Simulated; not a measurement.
# Rb2Cr2Cl5Br, a composed functional: a self-consistent calculation at fixed positions

Program: an electronic-structure code (development build), plane waves with its own PAW datasets. The cell is a crystal's, with a point defect. It was generated, and needn't be a real material.

## Input

Lengths are in Å, energies in eV and positions fractional. Keys for the starting density, mixing and convergence are left out.

```yaml
crystal:
  lattice:
    - [3.739916, 6.498925, 0.007552]
    - [-3.73685, 6.497155, 0.00979]
    - [-0.001919, 0.008588, 6.426271]
  atoms:
    - { symbol: Rb, position: [0.33461, 0.334577, 0.742285] }
    - { symbol: Rb, position: [0.670394, 0.662345, 0.254285] }
    - { symbol: Cr, position: [0.99378, 0.011329, 0.991746] }
    - { symbol: Cr, position: [0.998461, 0.009587, 0.518461] }
    - { symbol: Cl, position: [0.15947, 0.67509, 0.25929] }
    - { symbol: Cl, position: [0.317771, 0.853643, 0.781138] }
    - { symbol: Cl, position: [0.146981, 0.133816, 0.299601] }
    - { symbol: Cl, position: [0.863131, 0.293676, 0.770862] }
    - { symbol: Br, position: [0.668171, 0.144367, 0.261891] }
    - { symbol: Cl, position: [0.843566, 0.833176, 0.786771] }
kpoints:
  mp_grid: { grid: [3, 3, 3], shift: [0.5, 0.5, 0.5] }
magnetization:
  spin_polarized: false
scf:
  occupations: { method: fermi_dirac, width: 0.0911 }
  lower_state_search: "off"
hamiltonian:
  pseudopotentials: { kind: paw }
  xc: { exchange: slater, correlation: pbe }
total_charge: 2
basis:
  ecutwfc: 420
```

## Result

- Free energy: -20649.9603 eV per cell, -2064.9960 eV per atom (its zero depends on the PAW datasets)
- Energy extrapolated to zero smearing: -20649.7349 eV per cell
- Valence electrons: 86
- k-points at the start of the run: 14
- Spin: not polarised

Electrons near each atom are the smooth valence density's integral over a sphere (radii in Å: Rb 1.40, Cr 1.40, Cl 1.28, Br 1.40). The spheres may overlap, only waves up to 11 Å⁻¹ are summed, and the values aren't ionic charges.

| Atom | Electrons |
|---|---|
| Rb 1 | 7.38 |
| Rb 2 | 7.38 |
| Cr 3 | 12.84 |
| Cr 4 | 12.85 |
| Cl 5 | 5.97 |
| Cl 6 | 6.00 |
| Cl 7 | 6.06 |
| Cl 8 | 6.08 |
| Br 9 | 5.86 |
| Cl 10 | 5.99 |

Long-wave Fourier components of the smooth valence density, as its integral over the cell times exp(-iG·r), in electrons:

| h k l | d, Å | Re | Im |
|---|---|---|---|
| 1 1 0 | 6.498 | 25.4 | -1.19 |
| 1 0 0 | 6.482 | 26.6 | -0.09 |
| 0 1 0 | 6.479 | 27.2 | -1.03 |
| 0 0 1 | 6.426 | 0.23 | 2.29 |
| 1 1 1 | 4.575 | -1.78 | 2.13 |
| 0 1 1 | 4.567 | 4.65 | 4.83 |
| 1 0 1 | 4.566 | 3.12 | 4.57 |
| 1 1 -1 | 4.563 | 3.04 | -0.75 |
| 1 0 -1 | 4.562 | -3.09 | -0.09 |
| 0 1 -1 | 4.559 | -4.30 | -0.08 |
| 2 1 0 | 3.749 | 23.4 | -3.12 |
| 1 2 0 | 3.748 | 22.4 | -5.01 |
| 1 -1 0 | 3.738 | 23.4 | 2.06 |
| 2 2 0 | 3.249 | 1.10 | -4.33 |

This state isn't known to be the ground state.
